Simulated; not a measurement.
# Be4O4, PBEsol: a self-consistent calculation at fixed positions

Program: an electronic-structure code (development build), plane waves with its own PAW datasets. The cell is a crystal's, with a point defect. It was generated, and needn't be a real material.

## Input

Lengths are in Å, energies in eV and positions fractional. Keys for the starting density, mixing and convergence are left out.

```yaml
crystal:
  lattice:
    - [3.958049, 2.254218, -0.064816]
    - [-1.322563, 2.259783, -0.032751]
    - [1.291729, 2.18062, 4.099804]
  atoms:
    - { symbol: Be, position: [0.178304, 0.489355, 0.001454] }
    - { symbol: Be, position: [0.65217, 0.039558, 0.985732] }
    - { symbol: Be, position: [0.082329, 0.727889, 0.503425] }
    - { symbol: O, position: [0.583592, 0.245842, 0.478193] }
    - { symbol: Be, position: [0.484169, 0.828459, 0.367031] }
    - { symbol: O, position: [0.985576, 0.336762, 0.385401] }
    - { symbol: O, position: [0.402044, 0.073353, 0.886425] }
    - { symbol: O, position: [0.879304, 0.593855, 0.88269] }
kpoints:
  mp_grid: { grid: [5, 7, 4], shift: [0.5, 0.5, 0.5] }
magnetization:
  spin_polarized: false
scf:
  occupations: { method: fermi_dirac }
  lower_state_search: "off"
hamiltonian:
  pseudopotentials: { kind: paw }
  xc: pbesol
basis:
  ecutwfc: 420
```

## Result

- Free energy: -2601.4368 eV per cell, -325.1796 eV per atom (its zero depends on the PAW datasets)
- Energy extrapolated to zero smearing: -2601.4265 eV per cell
- Valence electrons: 32
- k-points at the start of the run: 70
- Spin: not polarised

Electrons near each atom are the smooth valence density's integral over a sphere (radii in Å: Be 1.31, O 0.95). The spheres may overlap, only waves up to 11 Å⁻¹ are summed, and the values aren't ionic charges.

| Atom | Electrons |
|---|---|
| Be 1 | 4.94 |
| Be 2 | 5.49 |
| Be 3 | 5.14 |
| O 4 | 5.81 |
| Be 5 | 4.46 |
| O 6 | 5.94 |
| O 7 | 5.97 |
| O 8 | 5.94 |

Long-wave Fourier components of the smooth valence density, as its integral over the cell times exp(-iG·r), in electrons:

| h k l | d, Å | Re | Im |
|---|---|---|---|
| 0 0 1 | 4.146 | -0.90 | 1.94 |
| 1 0 0 | 4.041 | -0.08 | 2.80 |
| 1 0 1 | 3.943 | -0.27 | -4.08 |
| 0 1 0 | 2.515 | -1.53 | -6.12 |
| 0 1 1 | 2.478 | -1.20 | 7.13 |
| 1 0 -1 | 2.394 | -0.08 | 0.29 |
| 1 0 2 | 2.333 | -3.72 | 3.60 |
| 1 -1 0 | 2.281 | -7.10 | -6.38 |
| 2 0 1 | 2.277 | -8.43 | 5.62 |
| 1 1 1 | 2.257 | -6.99 | -4.88 |
| 0 0 2 | 2.073 | 4.73 | 10.7 |
| 2 0 0 | 2.021 | 5.97 | 3.62 |
| 1 1 0 | 2.014 | -6.26 | -0.90 |
| 1 -1 1 | 2.005 | 6.35 | -3.26 |

This state isn't known to be the ground state.
